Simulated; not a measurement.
# Si2Rh2Tb, PBE: a self-consistent calculation at fixed positions

Program: an electronic-structure code (development build), plane waves with its own PAW datasets. The cell is a known structure type with other elements put in, then strained and with its atoms displaced. It was generated, and needn't be a real material.

## Input

Lengths are in Å, energies in eV and positions fractional. Keys for the starting density, mixing and convergence are left out.

```yaml
crystal:
  lattice:
    - [-0.057519, 4.026057, -0.021656]
    - [3.999666, -0.057519, -0.009452]
    - [1.982182, 2.009721, -4.726235]
  atoms:
    - { symbol: Si, position: [0.391406, 0.37153, 0.229684] }
    - { symbol: Si, position: [0.61102, 0.608983, 0.756293] }
    - { symbol: Rh, position: [0.742683, 0.232766, 0.503984] }
    - { symbol: Rh, position: [0.280159, 0.753326, 0.492695] }
    - { symbol: Tb, position: [0.998123, 8.2e-05, 0.989896] }
kpoints:
  mp_grid: { grid: [5, 5, 4], shift: [0.5, 0.0, 0.0] }
magnetization:
  spin_polarized: false
scf:
  occupations: { method: fermi_dirac }
  lower_state_search: "off"
hamiltonian:
  pseudopotentials: { kind: paw }
  xc: pbe
basis:
  ecutwfc: 420
```

## Result

- Free energy: -24020.8095 eV per cell, -4804.1619 eV per atom (its zero depends on the PAW datasets)
- Energy extrapolated to zero smearing: -24020.3923 eV per cell
- Valence electrons: 61
- k-points at the start of the run: 51
- Spin: not polarised

Electrons near each atom are the smooth valence density's integral over a sphere (radii in Å: Si 1.40, Rh 1.40, Tb 1.40). The spheres may overlap, only waves up to 11 Å⁻¹ are summed, and the values aren't ionic charges.

| Atom | Electrons |
|---|---|
| Si 1 | 4.13 |
| Si 2 | 4.26 |
| Rh 3 | 16.73 |
| Rh 4 | 16.74 |
| Tb 5 | 16.99 |

Long-wave Fourier components of the smooth valence density, as its integral over the cell times exp(-iG·r), in electrons:

| h k l | d, Å | Re | Im |
|---|---|---|---|
| 0 0 1 | 4.710 | -12.4 | 0.69 |
| 1 0 1 | 3.716 | 13.0 | 0.80 |
| 0 1 1 | 3.687 | 10.1 | 0.52 |
| 1 0 0 | 3.687 | 7.76 | 0.40 |
| 0 1 0 | 3.674 | 12.4 | -0.10 |
| 1 -1 0 | 2.878 | -7.35 | 2.40 |
| 1 1 1 | 2.797 | -7.23 | 1.37 |
| 1 0 2 | 2.489 | 9.66 | 1.47 |
| 0 1 2 | 2.476 | 10.2 | 1.33 |
| 0 1 -1 | 2.464 | 8.61 | -0.67 |
| 1 0 -1 | 2.463 | 13.0 | -0.75 |
| 1 -1 1 | 2.461 | 27.2 | -1.11 |
| 1 -1 -1 | 2.451 | 27.2 | -2.71 |
| 1 1 2 | 2.417 | 26.6 | 1.18 |

This state isn't known to be the ground state.
